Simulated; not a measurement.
# ErS2Nd, PBE +U: a self-consistent calculation at fixed positions

Program: an electronic-structure code (development build), plane waves with its own PAW datasets. The cell is a known structure type with other elements put in, at an estimated volume. It was generated, and needn't be a real material.

## Input

Lengths are in Å, energies in eV and positions fractional. Keys for the starting density, mixing and convergence are left out.

```yaml
crystal:
  lattice:
    - [2.012595, 3.485916, 0.0]
    - [-2.012595, 3.485916, 0.0]
    - [0.0, -2.323941, 6.730742]
  atoms:
    - { symbol: Er, position: [0.0, 0.0, 0.0] }
    - { symbol: S, position: [0.25749, 0.25749, 0.77247] }
    - { symbol: S, position: [0.74251, 0.74251, 0.22753] }
    - { symbol: Nd, position: [0.5, 0.5, 0.5] }
kpoints:
  mp_grid: { grid: [5, 5, 3], shift: [0.5, 0.5, 0.0] }
magnetization:
  spin_polarized: false
scf:
  occupations: { method: fermi_dirac }
hamiltonian:
  pseudopotentials: { kind: paw }
  xc: pbe
  hubbard:
    projectors: all-electron-ortho-atomic
    sites: [{ species: Nd, l: f, u_eff: 3.76 }]
basis:
  ecutwfc: 420
```

## Result

- Free energy: -21226.2496 eV per cell, -5306.5624 eV per atom (its zero depends on the PAW datasets)
- Energy extrapolated to zero smearing: -21225.9376 eV per cell
- Valence electrons: 48
- k-points at the start of the run: 38 (the crystal's symmetry wasn't imposed)
- Spin: not polarised

Electrons near each atom are the smooth valence density's integral over a sphere (radii in Å: Er 1.40, S 1.32, Nd 1.40). The spheres may overlap, only waves up to 11 Å⁻¹ are summed, and the values aren't ionic charges.

| Atom | Electrons |
|---|---|
| Er 1 | 20.05 |
| S 2 | 5.43 |
| S 3 | 5.43 |
| Nd 4 | 11.55 |

Eigenvalues of the Hubbard occupation matrices (for one spin):

- Nd 4 4f: 0.00 0.00 0.00 0.01 0.01 0.75 0.98

Long-wave Fourier components of the smooth valence density, as its integral over the cell times exp(-iG·r), in electrons:

| h k l | d, Å | Re | Im |
|---|---|---|---|
| 0 0 1 | 6.731 | 9.61 | 0.00 |
| 1 0 0 | 3.435 | 7.80 | 0.00 |
| 0 1 0 | 3.435 | 7.79 | 0.00 |
| 1 1 -1 | 3.435 | 7.79 | 0.00 |
| 0 0 2 | 3.365 | 17.0 | 0.00 |
| 1 1 0 | 3.295 | 16.6 | 0.00 |
| 1 0 -1 | 3.295 | 16.6 | 0.00 |
| 0 1 -1 | 3.295 | 16.6 | 0.00 |
| 0 1 1 | 2.869 | 25.2 | 0.00 |
| 1 0 1 | 2.869 | 25.3 | 0.00 |
| 1 1 -2 | 2.869 | 25.3 | 0.00 |
| 1 1 1 | 2.639 | 6.82 | 0.00 |
| 1 0 -2 | 2.639 | 6.84 | 0.00 |
| 0 1 -2 | 2.639 | 6.83 | 0.00 |

This state isn't known to be the ground state.
